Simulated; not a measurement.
# PdCl, PBE with spin-orbit coupling: a self-consistent calculation at fixed positions

Program: an electronic-structure code (development build), plane waves with its own PAW datasets. The cell is a known structure type with other elements put in, then strained and with its atoms displaced. It was generated, and needn't be a real material.

## Input

Lengths are in Å, energies in eV and positions fractional. Keys for the starting density, mixing and convergence are left out.

```yaml
crystal:
  lattice:
    - [0.047496, 2.712603, 2.738221]
    - [2.635729, 0.079092, 2.706625]
    - [2.623408, 2.668686, 0.091414]
  atoms:
    - { symbol: Pd, position: [0.409602, 0.449617, 0.601606], spin: 1, spin_axis: [0.70082, 0.71292, 0.02442] }
    - { symbol: Cl, position: [0.8717, 0.028334, 0.993734] }
kpoints:
  mp_grid: { grid: [6, 6, 6], shift: [0.0, 0.0, 0.0] }
magnetization:
  noncollinear: true
  spin_orbit: true
scf:
  occupations: { method: fermi_dirac, width: 0.0786 }
hamiltonian:
  pseudopotentials: { kind: paw_fr }
  xc: pbe
basis:
  ecutwfc: 420
```

## Result

- Free energy: -8054.1044 eV per cell, -4027.0522 eV per atom (its zero depends on the PAW datasets)
- Energy extrapolated to zero smearing: -8054.0778 eV per cell
- Valence electrons: 25
- k-points at the start of the run: 216
- Spin: spinor wavefunctions, with every site's spin moment under 0.01 μB

Electrons near each atom are the smooth valence density's integral over a sphere (radii in Å: Pd 1.40, Cl 1.28). The spheres may overlap, only waves up to 11 Å⁻¹ are summed, and the values aren't ionic charges.

| Atom | Electrons |
|---|---|
| Pd 1 | 17.15 |
| Cl 2 | 6.30 |

Long-wave Fourier components of the smooth valence density, as its integral over the cell times exp(-iG·r), in electrons:

| h k l | d, Å | Re | Im |
|---|---|---|---|
| 1 1 1 | 3.136 | -8.81 | -0.65 |
| 1 0 0 | 3.062 | -7.53 | -3.79 |
| 0 1 0 | 3.015 | -7.70 | -4.28 |
| 0 0 1 | 2.997 | -5.90 | 7.10 |
| 1 1 0 | 2.674 | 8.99 | 9.85 |
| 1 0 1 | 2.649 | 12.4 | 1.33 |
| 0 1 1 | 2.605 | 12.5 | -3.65 |
| 2 1 1 | 1.927 | 4.99 | 6.35 |
| 1 2 1 | 1.887 | 6.74 | 4.16 |
| 1 1 2 | 1.869 | 7.02 | -1.90 |
| 1 -1 0 | 1.846 | 6.96 | 2.48 |
| 1 0 -1 | 1.846 | 3.05 | 6.83 |
| 0 1 -1 | 1.840 | 4.72 | 5.13 |
| 2 2 1 | 1.640 | -2.11 | -4.21 |

This state isn't known to be the ground state.
